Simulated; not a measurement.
# Cs2Y2Cd2Se6, PBE: a self-consistent calculation at fixed positions

Program: an electronic-structure code (development build), plane waves with its own PAW datasets. The cell is strained, with displaced atoms. It was generated, and needn't be a real material.

## Input

Lengths are in Å, energies in eV and positions fractional. Keys for the starting density, mixing and convergence are left out.

```yaml
crystal:
  lattice:
    - [4.171265, -0.015225, 0.01035]
    - [2.114042, -7.861691, 0.028095]
    - [-0.027016, 0.03206, -11.004074]
  atoms:
    - { symbol: Cs, position: [0.742814, 0.523395, 0.74873] }
    - { symbol: Cs, position: [0.256399, 0.486568, 0.24862] }
    - { symbol: "Y", position: [0.006285, 0.997131, 0.996917] }
    - { symbol: "Y", position: [0.991583, 0.001562, 0.496732] }
    - { symbol: Cd, position: [0.467761, 0.087525, 0.752315] }
    - { symbol: Cd, position: [0.540664, 0.917646, 0.251945] }
    - { symbol: Se, position: [0.383246, 0.234832, 0.956934] }
    - { symbol: Se, position: [0.631928, 0.762358, 0.457321] }
    - { symbol: Se, position: [0.637434, 0.757337, 0.049472] }
    - { symbol: Se, position: [0.375617, 0.234252, 0.546468] }
    - { symbol: Se, position: [0.075104, 0.88484, 0.748263] }
    - { symbol: Se, position: [0.931216, 0.118363, 0.247194] }
kpoints:
  mp_grid: { grid: [5, 3, 2], shift: [0.5, 0.0, 0.0] }
magnetization:
  spin_polarized: false
scf:
  occupations: { method: fermi_dirac }
  lower_state_search: "off"
hamiltonian:
  pseudopotentials: { kind: paw }
  xc: pbe
basis:
  ecutwfc: 420
```

## Result

- Free energy: -68378.4492 eV per cell, -5698.2041 eV per atom (its zero depends on the PAW datasets)
- Energy extrapolated to zero smearing: -68378.4492 eV per cell
- Valence electrons: 176
- k-points at the start of the run: 16
- Spin: not polarised

Electrons near each atom are the smooth valence density's integral over a sphere (radii in Å: Cs 1.40, Y 1.40, Cd 1.40, Se 1.40). The spheres may overlap, only waves up to 11 Å⁻¹ are summed, and the values aren't ionic charges.

| Atom | Electrons |
|---|---|
| Cs 1 | 6.69 |
| Cs 2 | 6.69 |
| Y 3 | 8.82 |
| Y 4 | 8.84 |
| Cd 5 | 18.94 |
| Cd 6 | 18.92 |
| Se 7 | 15.12 |
| Se 8 | 15.11 |
| Se 9 | 15.10 |
| Se 10 | 15.12 |
| Se 11 | 15.15 |
| Se 12 | 15.14 |

Long-wave Fourier components of the smooth valence density, as its integral over the cell times exp(-iG·r), in electrons:

| h k l | d, Å | Re | Im |
|---|---|---|---|
| 0 0 1 | 11.004 | 0.06 | -0.26 |
| 0 1 0 | 7.854 | 63.5 | -0.12 |
| 0 1 -1 | 6.410 | -14.1 | -0.76 |
| 0 1 1 | 6.375 | 13.3 | -0.30 |
| 0 0 2 | 5.502 | -11.0 | -0.94 |
| 0 1 -2 | 4.519 | -19.5 | -0.87 |
| 0 1 2 | 4.494 | -18.7 | 1.25 |
| 1 1 0 | 4.039 | -32.0 | 1.78 |
| 1 0 0 | 4.024 | -29.9 | 2.04 |
| 0 2 0 | 3.927 | -10.1 | -2.75 |
| 1 1 -1 | 3.799 | 16.8 | -0.43 |
| 1 1 1 | 3.784 | -15.8 | 1.03 |
| 1 0 -1 | 3.783 | -19.2 | 0.66 |
| 1 0 1 | 3.775 | 19.2 | -0.82 |

This state isn't known to be the ground state.
